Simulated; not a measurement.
# LuF3Co, a composed functional: a self-consistent calculation at fixed positions

Program: an electronic-structure code (development build), plane waves with its own PAW datasets. The cell is a known structure type with other elements put in, then strained and with its atoms displaced. It was generated, and needn't be a real material.

## Input

Lengths are in Å, energies in eV and positions fractional. Keys for the starting density, mixing and convergence are left out.

```yaml
crystal:
  lattice:
    - [3.88146, -0.042269, -0.052567]
    - [-0.042269, 3.814468, 0.016812]
    - [-0.052567, 0.016812, 3.883925]
  atoms:
    - { symbol: Lu, position: [0.005636, 0.004643, 0.99946] }
    - { symbol: F, position: [0.004139, 0.499638, 0.503831] }
    - { symbol: F, position: [0.48685, 0.992408, 0.507682] }
    - { symbol: F, position: [0.5006, 0.492032, 0.9936] }
    - { symbol: Co, position: [0.508847, 0.470482, 0.508347] }
kpoints:
  mp_grid: { grid: [5, 5, 5], shift: [0.0, 0.0, 0.0] }
magnetization:
  spin_polarized: false
scf:
  occupations: { method: tetrahedron }
  lower_state_search: "off"
hamiltonian:
  pseudopotentials: { kind: paw }
  xc: { exchange: { rpbe: 0.69, slater: 0.31 }, correlation: lyp }
basis:
  ecutwfc: 420
```

## Result

- Free energy: -22139.6574 eV per cell, -4427.9315 eV per atom (its zero depends on the PAW datasets)
- Valence electrons: 63
- k-points at the start of the run: 63
- Spin: not polarised

Electrons near each atom are the smooth valence density's integral over a sphere (radii in Å: Lu 1.40, F 0.96, Co 1.39). The spheres may overlap, only waves up to 11 Å⁻¹ are summed, and the values aren't ionic charges.

| Atom | Electrons |
|---|---|
| Lu 1 | 22.69 |
| F 2 | 6.75 |
| F 3 | 6.78 |
| F 4 | 6.75 |
| Co 5 | 17.78 |

Long-wave Fourier components of the smooth valence density, as its integral over the cell times exp(-iG·r), in electrons:

| h k l | d, Å | Re | Im |
|---|---|---|---|
| 0 0 1 | 3.883 | -0.64 | 1.47 |
| 1 0 0 | 3.880 | -0.64 | -0.53 |
| 0 1 0 | 3.814 | -0.49 | -3.18 |
| 1 0 -1 | 2.782 | 23.3 | 0.23 |
| 1 -1 0 | 2.750 | 22.8 | -3.31 |
| 0 1 1 | 2.732 | 23.0 | 0.62 |
| 0 1 -1 | 2.710 | 22.7 | 1.90 |
| 1 0 1 | 2.708 | 22.9 | -1.56 |
| 1 1 0 | 2.691 | 22.8 | 0.21 |
| 1 -1 -1 | 2.271 | 17.0 | 1.82 |
| 1 1 -1 | 2.225 | 16.6 | -2.05 |
| 1 -1 1 | 2.218 | 16.9 | 2.67 |
| 1 1 1 | 2.198 | 16.3 | -1.12 |
| 0 0 2 | 1.941 | 33.1 | -1.16 |

This state isn't known to be the ground state.
